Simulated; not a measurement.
# TaCoN2, r2SCANh: a self-consistent calculation at fixed positions

Program: an electronic-structure code (development build), plane waves with its own PAW datasets. The cell is a known structure type with other elements put in, at an estimated volume. It was generated, and needn't be a real material.

## Input

Lengths are in Å, energies in eV and positions fractional. Keys for the starting density, mixing and convergence are left out.

```yaml
crystal:
  lattice:
    - [3.12432, 0.0, 0.0]
    - [-1.56216, 2.705745, 0.0]
    - [0.0, -1.803827, 5.791021]
  atoms:
    - { symbol: Ta, position: [0.5, 0.0, 0.5], spin: 0.0 }
    - { symbol: Co, position: [0.0, 0.0, 0.0], spin: 3.0 }
    - { symbol: "N", position: [0.119, 0.238, 0.357], spin: 0.0 }
    - { symbol: "N", position: [0.881, 0.762, 0.643], spin: 0.0 }
kpoints:
  mp_grid: { grid: [4, 4, 2], shift: [0, 0, 0] }
magnetization:
  spin_polarized: true
scf:
  occupations: { method: methfessel_paxton, width: 0.179 }
hamiltonian:
  pseudopotentials: { kind: paw }
  xc: r2scanh
basis:
  ecutwfc: 500
```

## Result

The hybrid ran on the mesh above. Its free energy and density were then corrected to a 7×7×3 mesh, by adding the change that an r2SCAN run showed between the two meshes.

- Free energy: -15843.5822 eV per cell, -3960.8955 eV per atom (its zero depends on the PAW datasets)
- Valence electrons: 40
- k-points at the start of the run: 14
- Spin: collinear
- Total spin moment of the cell: about 2.0 μB

Electrons near each atom are the smooth valence density's integral over a sphere (radii in Å: Ta 1.40, Co 1.39, N 1.02). The spheres may overlap, only waves up to 11 Å⁻¹ are summed, and the values aren't ionic charges. The spin moments are the program's own, from other spheres that don't overlap.

| Atom | Electrons | Spin moment, μB |
|---|---|---|
| Ta 1 | 12.25 | -0.01 |
| Co 2 | 16.23 | 1.95 |
| N 3 | 5.29 | 0.01 |
| N 4 | 5.29 | 0.01 |

Long-wave Fourier components of the smooth valence density, as its integral over the cell times exp(-iG·r), in electrons:

| h k l | d, Å | Re | Im |
|---|---|---|---|
| 0 0 1 | 5.791 | -0.70 | 0.00 |
| 0 0 2 | 2.896 | 17.1 | 0.00 |
| 0 1 -1 | 2.674 | 10.8 | 0.00 |
| 1 0 0 | 2.674 | 10.8 | 0.00 |
| 1 -1 0 | 2.674 | 10.8 | 0.00 |
| 0 1 0 | 2.583 | 17.3 | 0.00 |
| 1 0 -1 | 2.583 | 17.3 | 0.00 |
| 1 -1 1 | 2.583 | 17.3 | 0.00 |
| 0 1 -2 | 2.297 | 9.94 | 0.00 |
| 1 0 1 | 2.297 | 9.94 | 0.00 |
| 1 -1 -1 | 2.297 | 9.94 | 0.00 |
| 0 1 1 | 2.135 | 2.15 | 0.00 |
| 1 0 -2 | 2.135 | 2.14 | 0.00 |
| 1 -1 2 | 2.135 | 2.14 | 0.00 |

This state isn't known to be the ground state. A hybrid can settle in a wrong state on a partly filled d or f shell, so these values are doubtful.
